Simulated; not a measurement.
# O8Cs4As2Sc2, r2SCAN: a self-consistent calculation at fixed positions

Program: an electronic-structure code (development build), plane waves with its own PAW datasets. The cell is a known structure type with other elements put in, at an estimated volume. It was generated, and needn't be a real material.

## Input

Lengths are in Å, energies in eV and positions fractional. Keys for the starting density, mixing and convergence are left out.

```yaml
crystal:
  lattice:
    - [6.137063, 0.0, 0.0]
    - [3.068531, -6.294503, 0.0]
    - [0.0, 0.0, -8.43486]
  atoms:
    - { symbol: O, position: [0.3648, 0.2704, 0.3687] }
    - { symbol: O, position: [0.6352, 0.7296, 0.8687] }
    - { symbol: Cs, position: [0.3953, 0.2094, 0.0] }
    - { symbol: Cs, position: [0.6047, 0.7906, 0.5] }
    - { symbol: O, position: [0.1687, 0.6626, 0.5136] }
    - { symbol: O, position: [0.8313, 0.3374, 0.0136] }
    - { symbol: As, position: [0.3031, 0.3938, 0.5543] }
    - { symbol: As, position: [0.6969, 0.6062, 0.0543] }
    - { symbol: Sc, position: [0.7932, 0.4136, 0.7661] }
    - { symbol: Sc, position: [0.2068, 0.5864, 0.2661] }
    - { symbol: O, position: [0.1039, 0.3212, 0.6587] }
    - { symbol: O, position: [0.8961, 0.6788, 0.1587] }
    - { symbol: O, position: [0.5749, 0.3212, 0.6587] }
    - { symbol: O, position: [0.4251, 0.6788, 0.1587] }
    - { symbol: Cs, position: [0.9357, 0.1286, 0.3484] }
    - { symbol: Cs, position: [0.0643, 0.8714, 0.8484] }
kpoints:
  mp_grid: { grid: [3, 3, 2], shift: [0.0, 0.0, 0.5] }
magnetization:
  spin_polarized: false
scf:
  occupations: { method: fermi_dirac }
  lower_state_search: "off"
hamiltonian:
  pseudopotentials: { kind: paw }
  xc: r2scan
basis:
  ecutwfc: 500
```

## Result

- Free energy: -41308.4902 eV per cell, -2581.7806 eV per atom (its zero depends on the PAW datasets)
- Energy extrapolated to zero smearing: -41308.4439 eV per cell
- Valence electrons: 136
- k-points at the start of the run: 4
- Spin: not polarised

Electrons near each atom are the smooth valence density's integral over a sphere (radii in Å: O 0.95, Cs 1.40, As 1.40, Sc 1.40). The spheres may overlap, only waves up to 11 Å⁻¹ are summed, and the values aren't ionic charges.

| Atom | Electrons |
|---|---|
| O 1 | 5.76 |
| O 2 | 5.76 |
| Cs 3 | 6.71 |
| Cs 4 | 6.71 |
| O 5 | 5.78 |
| O 6 | 5.78 |
| As 7 | 16.30 |
| As 8 | 16.30 |
| Sc 9 | 10.22 |
| Sc 10 | 10.22 |
| O 11 | 5.81 |
| O 12 | 5.81 |
| O 13 | 5.81 |
| O 14 | 5.81 |
| Cs 15 | 6.70 |
| Cs 16 | 6.70 |

Long-wave Fourier components of the smooth valence density, as its integral over the cell times exp(-iG·r), in electrons:

| h k l | d, Å | Re | Im |
|---|---|---|---|
| 0 1 0 | 6.295 | -41.5 | 0.00 |
| 1 0 0 | 5.516 | -5.02 | 0.00 |
| 1 1 0 | 5.516 | -5.02 | 0.00 |
| 0 1 1 | 5.045 | 15.2 | 16.2 |
| 0 1 -1 | 5.045 | -15.2 | 16.2 |
| 1 0 1 | 4.617 | -8.65 | 30.1 |
| 1 0 -1 | 4.617 | 8.65 | 30.1 |
| 1 1 1 | 4.617 | 8.65 | -30.1 |
| 1 1 -1 | 4.617 | -8.65 | -30.1 |
| 0 0 2 | 4.217 | 9.94 | -12.8 |
| 0 1 2 | 3.504 | -2.34 | 20.9 |
| 0 1 -2 | 3.504 | -2.34 | -20.9 |
| 1 -1 0 | 3.464 | 13.5 | 0.00 |
| 1 2 0 | 3.464 | 13.5 | 0.00 |

This state isn't known to be the ground state.
